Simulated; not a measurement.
# Sc2Fe4, a composed functional: a self-consistent calculation at fixed positions

Program: an electronic-structure code (development build), plane waves with its own PAW datasets. The cell is strained, with displaced atoms. It was generated, and needn't be a real material.

## Input

Lengths are in Å, energies in eV and positions fractional. Keys for the starting density, mixing and convergence are left out.

```yaml
crystal:
  lattice:
    - [-0.021738, 3.485571, 3.523614]
    - [3.354102, -0.004928, 3.506804]
    - [3.405252, 3.519911, -0.056077]
  atoms:
    - { symbol: Sc, position: [0.990657, 0.01993, 0.993993] }
    - { symbol: Sc, position: [0.253226, 0.254279, 0.228882] }
    - { symbol: Fe, position: [0.626672, 0.643201, 0.601945] }
    - { symbol: Fe, position: [0.122843, 0.619405, 0.63517] }
    - { symbol: Fe, position: [0.610451, 0.626812, 0.136455] }
    - { symbol: Fe, position: [0.617593, 0.131599, 0.648782] }
kpoints:
  mp_grid: { grid: [3, 3, 3], shift: [0, 0, 0] }
magnetization:
  spin_polarized: false
scf:
  occupations: { method: fermi_dirac }
hamiltonian:
  pseudopotentials: { kind: paw }
  xc:
    exchange: pbe
    correlation: pbe
    exx: { coeff: 0.282, omega: 0.155 }
basis:
  ecutwfc: 420
```

## Result

The hybrid ran on the mesh above. Its free energy and density were then corrected to a 5×5×5 mesh, by adding the change that a PBE run showed between the two meshes.

- Free energy: -22180.9365 eV per cell, -3696.8227 eV per atom (its zero depends on the PAW datasets)
- Valence electrons: 86
- k-points at the start of the run: 14
- Spin: not polarised

Electrons near each atom are the smooth valence density's integral over a sphere (radii in Å: Sc 1.40, Fe 1.40). The spheres may overlap, only waves up to 11 Å⁻¹ are summed, and the values aren't ionic charges.

| Atom | Electrons |
|---|---|
| Sc 1 | 9.59 |
| Sc 2 | 9.62 |
| Fe 3 | 16.04 |
| Fe 4 | 16.03 |
| Fe 5 | 16.04 |
| Fe 6 | 16.06 |

Long-wave Fourier components of the smooth valence density, as the integral over the cell of the density times exp(-iG·r), in electrons:

| h k l | d, Å | Re | Im |
|---|---|---|---|
| 0 0 1 | 4.070 | -9.68 | 11.0 |
| 1 0 0 | 4.018 | -12.1 | 10.2 |
| 0 1 0 | 3.990 | -10.6 | 10.3 |
| 1 1 1 | 3.984 | -13.0 | -9.40 |
| 1 1 0 | 3.542 | -1.26 | -0.02 |
| 1 0 1 | 3.505 | 0.77 | 0.06 |
| 0 1 1 | 3.390 | 3.40 | -1.60 |
| 0 1 -1 | 2.505 | 10.1 | -5.02 |
| 2 1 1 | 2.478 | 10.3 | 0.43 |
| 1 0 -1 | 2.475 | 10.2 | -2.70 |
| 1 1 2 | 2.447 | 9.80 | -3.53 |
| 1 -1 0 | 2.427 | 10.0 | 2.35 |
| 1 2 1 | 2.424 | 10.3 | 2.45 |
| 1 1 -1 | 2.146 | 20.6 | -13.2 |

This state isn't known to be the ground state. Spin polarisation was switched off, and a magnetic state may lie much lower.
